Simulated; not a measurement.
# Ir2, PBEsol: a self-consistent calculation at fixed positions

Program: an electronic-structure code (development build), plane waves with its own PAW datasets. The cell matches entry 1534947 of the Crystallography Open Database, at 0.961 times its volume per atom.

## Input

Lengths are in Å, energies in eV and positions fractional. Keys for the starting density, mixing and convergence are left out.

```yaml
crystal:
  lattice:
    - [0.0, 1.92450066, 1.92450066]
    - [1.92450066, 0.0, 1.92450066]
    - [3.84900132, 3.84900132, 0.0]
  atoms:
    - { symbol: Ir, position: [0.0, 0.0, 0.0] }
    - { symbol: Ir, position: [0.0, 0.0, 0.5] }
kpoints:
  mp_grid: { grid: [8, 8, 4], shift: [0.0, 0.0, 0.5] }
magnetization:
  spin_polarized: false
scf:
  occupations: { method: fermi_dirac, width: 0.0494 }
hamiltonian:
  pseudopotentials: { kind: paw }
  xc: pbesol
basis:
  ecutwfc: 420
```

## Result

- Free energy: -23598.0451 eV per cell, -11799.0225 eV per atom (its zero depends on the PAW datasets)
- Energy extrapolated to zero smearing: -23598.0334 eV per cell
- Valence electrons: 34
- k-points at the start of the run: 30
- Spin: not polarised

Electrons near each atom are the smooth valence density's integral over a sphere (radii in Å: Ir 1.40). The spheres may overlap, only waves up to 11 Å⁻¹ are summed, and the values aren't ionic charges.

| Atom | Electrons |
|---|---|
| Ir 1 | 16.19 |
| Ir 2 | 16.19 |

Long-wave Fourier components of the smooth valence density, as its integral over the cell times exp(-iG·r), in electrons:

| h k l | d, Å | Re | Im |
|---|---|---|---|
| 0 0 2 | 2.222 | 13.5 | 0.00 |
| 0 1 0 | 2.222 | 13.5 | 0.00 |
| 1 0 0 | 2.222 | 13.5 | 0.00 |
| 1 1 2 | 2.222 | 13.5 | 0.00 |
| 0 1 2 | 1.925 | 10.5 | 0.00 |
| 1 0 2 | 1.925 | 10.5 | 0.00 |
| 1 1 0 | 1.925 | 10.5 | 0.00 |
| 0 1 -2 | 1.361 | 4.21 | 0.00 |
| 1 0 -2 | 1.361 | 4.21 | 0.00 |
| 1 1 4 | 1.361 | 4.21 | 0.00 |
| 1 2 2 | 1.361 | 4.22 | 0.00 |
| 1 -1 0 | 1.361 | 4.22 | 0.00 |
| 2 1 2 | 1.361 | 4.22 | 0.00 |
| 0 1 4 | 1.161 | 2.06 | 0.00 |

This state isn't known to be the ground state.
